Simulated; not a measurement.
# Nd2O2, r2SCAN: a self-consistent calculation at fixed positions

Program: an electronic-structure code (development build), plane waves with its own PAW datasets. The cell is a known structure type with other elements put in, at an estimated volume. It was generated, and needn't be a real material.

## Input

Lengths are in Å, energies in eV and positions fractional. Keys for the starting density, mixing and convergence are left out.

```yaml
crystal:
  lattice:
    - [2.58716016, 2.58716016, 0.0]
    - [-2.58716016, 2.58716016, 0.0]
    - [0.0, 0.0, 5.17432031]
  atoms:
    - { symbol: Nd, position: [0.0, 0.0, 0.0], spin: 4.0 }
    - { symbol: Nd, position: [0.5, 0.5, 0.5], spin: 4.0 }
    - { symbol: O, position: [0.0, 0.0, 0.5] }
    - { symbol: O, position: [0.5, 0.5, 0.0] }
kpoints:
  mp_grid: { grid: [5, 5, 4], shift: [0.0, 0.0, 0.5] }
magnetization:
  spin_polarized: true
scf:
  occupations: { method: fermi_dirac, width: 0.0918 }
hamiltonian:
  pseudopotentials: { kind: paw }
  xc: r2scan
basis:
  ecutwfc: 500
```

## Result

- Free energy: -15834.8772 eV per cell, -3958.7193 eV per atom (its zero depends on the PAW datasets)
- Energy extrapolated to zero smearing: -15834.8275 eV per cell
- Valence electrons: 40
- k-points at the start of the run: 50 (the crystal's symmetry wasn't imposed)
- Spin: collinear
- Total spin moment of the cell: about 7.4 μB

Electrons near each atom are the smooth valence density's integral over a sphere (radii in Å: Nd 1.40, O 0.95). The spheres may overlap, only waves up to 11 Å⁻¹ are summed, and the values aren't ionic charges. The spin moments are the program's own, from other spheres that don't overlap.

| Atom | Electrons | Spin moment, μB |
|---|---|---|
| Nd 1 | 11.63 | 3.39 |
| Nd 2 | 11.63 | 3.39 |
| O 3 | 5.65 | -0.05 |
| O 4 | 5.65 | -0.05 |

Long-wave Fourier components of the smooth valence density, as its integral over the cell times exp(-iG·r), in electrons:

| h k l | d, Å | Re | Im |
|---|---|---|---|
| 0 1 0 | 3.659 | -0.03 | 0.00 |
| 1 0 0 | 3.659 | 0.03 | 0.00 |
| 0 1 1 | 2.987 | 4.18 | 0.00 |
| 0 1 -1 | 2.987 | 4.18 | 0.00 |
| 1 0 1 | 2.987 | 4.18 | 0.00 |
| 1 0 -1 | 2.987 | 4.18 | 0.00 |
| 1 1 0 | 2.587 | 19.0 | 0.00 |
| 1 -1 0 | 2.587 | 19.0 | 0.00 |
| 0 0 2 | 2.587 | 19.1 | 0.00 |
| 0 1 2 | 2.112 | 0.03 | 0.00 |
| 1 0 2 | 2.112 | -0.03 | 0.00 |
| 0 2 0 | 1.829 | 10.2 | 0.00 |
| 2 0 0 | 1.829 | 10.2 | 0.00 |
| 1 1 2 | 1.829 | 10.2 | 0.00 |

This state isn't known to be the ground state. An open f shell has many self-consistent states, and a run often ends in a higher one.
